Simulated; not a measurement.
# Fe4As4S4, r2SCAN: a self-consistent calculation at fixed positions

Program: an electronic-structure code (development build), plane waves with its own PAW datasets. The cell is strained, with displaced atoms. It was generated, and needn't be a real material.

## Input

Lengths are in Å, energies in eV and positions fractional. Keys for the starting density, mixing and convergence are left out.

```yaml
crystal:
  lattice:
    - [-4.857712, 0.039601, 3.269998]
    - [0.006052, -5.722305, -0.060738]
    - [4.832824, 0.029414, 3.233132]
  atoms:
    - { symbol: Fe, position: [0.274808, 0.021506, 0.277349] }
    - { symbol: Fe, position: [0.737258, 0.995668, 0.733093] }
    - { symbol: Fe, position: [0.724865, 0.493676, 0.208603] }
    - { symbol: Fe, position: [0.26323, 0.498766, 0.758049] }
    - { symbol: As, position: [0.853126, 0.874364, 0.166148] }
    - { symbol: As, position: [0.143005, 0.106909, 0.844914] }
    - { symbol: As, position: [0.162143, 0.377827, 0.356697] }
    - { symbol: As, position: [0.859249, 0.640225, 0.655364] }
    - { symbol: S, position: [0.337894, 0.865004, 0.661555] }
    - { symbol: S, position: [0.676333, 0.127359, 0.321597] }
    - { symbol: S, position: [0.6694, 0.368758, 0.836882] }
    - { symbol: S, position: [0.329488, 0.647514, 0.166581] }
kpoints:
  mp_grid: { grid: [4, 3, 4], shift: [0.5, 0.5, 0.5] }
magnetization:
  spin_polarized: false
scf:
  occupations: { method: fermi_dirac, width: 0.015 }
  lower_state_search: "off"
hamiltonian:
  pseudopotentials: { kind: paw }
  xc: r2scan
basis:
  ecutwfc: 500
```

## Result

- Free energy: -41027.5337 eV per cell, -3418.9611 eV per atom (its zero depends on the PAW datasets)
- Energy extrapolated to zero smearing: -41027.5334 eV per cell
- Valence electrons: 148
- k-points at the start of the run: 24
- Spin: not polarised

Electrons near each atom are the smooth valence density's integral over a sphere (radii in Å: Fe 1.40, As 1.40, S 1.32). The spheres may overlap, only waves up to 11 Å⁻¹ are summed, and the values aren't ionic charges.

| Atom | Electrons |
|---|---|
| Fe 1 | 16.27 |
| Fe 2 | 16.25 |
| Fe 3 | 16.20 |
| Fe 4 | 16.19 |
| As 5 | 14.38 |
| As 6 | 14.30 |
| As 7 | 14.36 |
| As 8 | 14.26 |
| S 9 | 5.53 |
| S 10 | 5.58 |
| S 11 | 5.53 |
| S 12 | 5.45 |

Long-wave Fourier components of the smooth valence density, as its integral over the cell times exp(-iG·r), in electrons:

| h k l | d, Å | Re | Im |
|---|---|---|---|
| 0 1 0 | 5.721 | 1.95 | 0.36 |
| 1 0 0 | 5.418 | 15.3 | -0.64 |
| 0 0 1 | 5.380 | -0.80 | 0.43 |
| 1 0 -1 | 4.845 | -0.79 | 1.63 |
| 1 -1 0 | 3.971 | 19.7 | -0.72 |
| 0 1 -1 | 3.952 | 9.32 | -0.25 |
| 1 1 0 | 3.898 | -16.8 | 3.00 |
| 0 1 1 | 3.888 | 3.34 | 0.18 |
| 1 -1 -1 | 3.701 | 33.6 | -2.43 |
| 1 1 -1 | 3.694 | 37.5 | -5.24 |
| 1 0 1 | 3.251 | -0.31 | 6.80 |
| 2 0 -1 | 2.902 | -0.29 | -3.64 |
| 1 0 -2 | 2.884 | -35.8 | -1.67 |
| 0 2 0 | 2.861 | 43.5 | -0.83 |

This state isn't known to be the ground state.
